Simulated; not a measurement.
# OsLi2N2, r2SCANh: a self-consistent calculation at fixed positions

Program: an electronic-structure code (development build), plane waves with its own PAW datasets. The cell is a known structure type with other elements put in, at an estimated volume. It was generated, and needn't be a real material.

## Input

Lengths are in Å, energies in eV and positions fractional. Keys for the starting density, mixing and convergence are left out.

```yaml
crystal:
  lattice:
    - [0.0, 2.860489, 0.0]
    - [3.852756, 0.0, 0.0]
    - [1.926378, 1.430244, -4.645335]
  atoms:
    - { symbol: Os, position: [0.0, 0.5, 0.0], spin: 2.0 }
    - { symbol: Li, position: [0.293, 0.793, 0.414], spin: 0.0 }
    - { symbol: Li, position: [0.707, 0.207, 0.586], spin: 0.0 }
    - { symbol: "N", position: [0.356, 0.356, 0.288], spin: 0.0 }
    - { symbol: "N", position: [0.644, 0.644, 0.712], spin: 0.0 }
kpoints:
  mp_grid: { grid: [7, 5, 4], shift: [0, 0, 0] }
magnetization:
  spin_polarized: true
scf:
  occupations: { method: gaussian, width: 0.0934 }
hamiltonian:
  pseudopotentials: { kind: paw }
  xc: r2scanh
basis:
  ecutwfc: 500
```

## Result

- Free energy: -12576.1814 eV per cell, -2515.2363 eV per atom (its zero depends on the PAW datasets)
- Energy extrapolated to zero smearing: -12576.1809 eV per cell
- Valence electrons: 32
- k-points at the start of the run: 71
- Spin: collinear
- Total spin moment of the cell: about 1.1 μB

Electrons near each atom are the smooth valence density's integral over a sphere (radii in Å: Os 1.40, Li 1.40, N 1.02). The spheres may overlap, only waves up to 11 Å⁻¹ are summed, and the values aren't ionic charges. The spin moments are the program's own, from other spheres that don't overlap.

| Atom | Electrons | Spin moment, μB |
|---|---|---|
| Os 1 | 15.42 | 0.55 |
| Li 2 | 3.76 | 0.01 |
| Li 3 | 3.76 | 0.01 |
| N 4 | 5.08 | 0.09 |
| N 5 | 5.08 | 0.09 |

Long-wave Fourier components of the smooth valence density, as its integral over the cell times exp(-iG·r), in electrons:

| h k l | d, Å | Re | Im |
|---|---|---|---|
| 0 0 1 | 4.645 | 6.20 | 0.00 |
| 0 1 0 | 3.559 | -14.0 | 0.00 |
| 0 1 1 | 3.559 | -14.0 | 0.00 |
| 1 0 1 | 2.734 | 3.40 | 0.00 |
| 1 0 0 | 2.734 | 3.40 | 0.00 |
| 0 1 2 | 2.414 | -4.15 | 0.00 |
| 0 1 -1 | 2.414 | -4.15 | 0.00 |
| 0 0 2 | 2.323 | 3.58 | 0.00 |
| 1 1 1 | 2.297 | -4.49 | 0.00 |
| 1 -1 0 | 2.297 | -4.49 | 0.00 |
| 1 0 2 | 2.101 | 12.1 | 0.00 |
| 1 0 -1 | 2.101 | 12.1 | 0.00 |
| 1 1 0 | 2.059 | -3.82 | 0.00 |
| 1 1 2 | 2.059 | -3.83 | 0.00 |

This state isn't known to be the ground state.
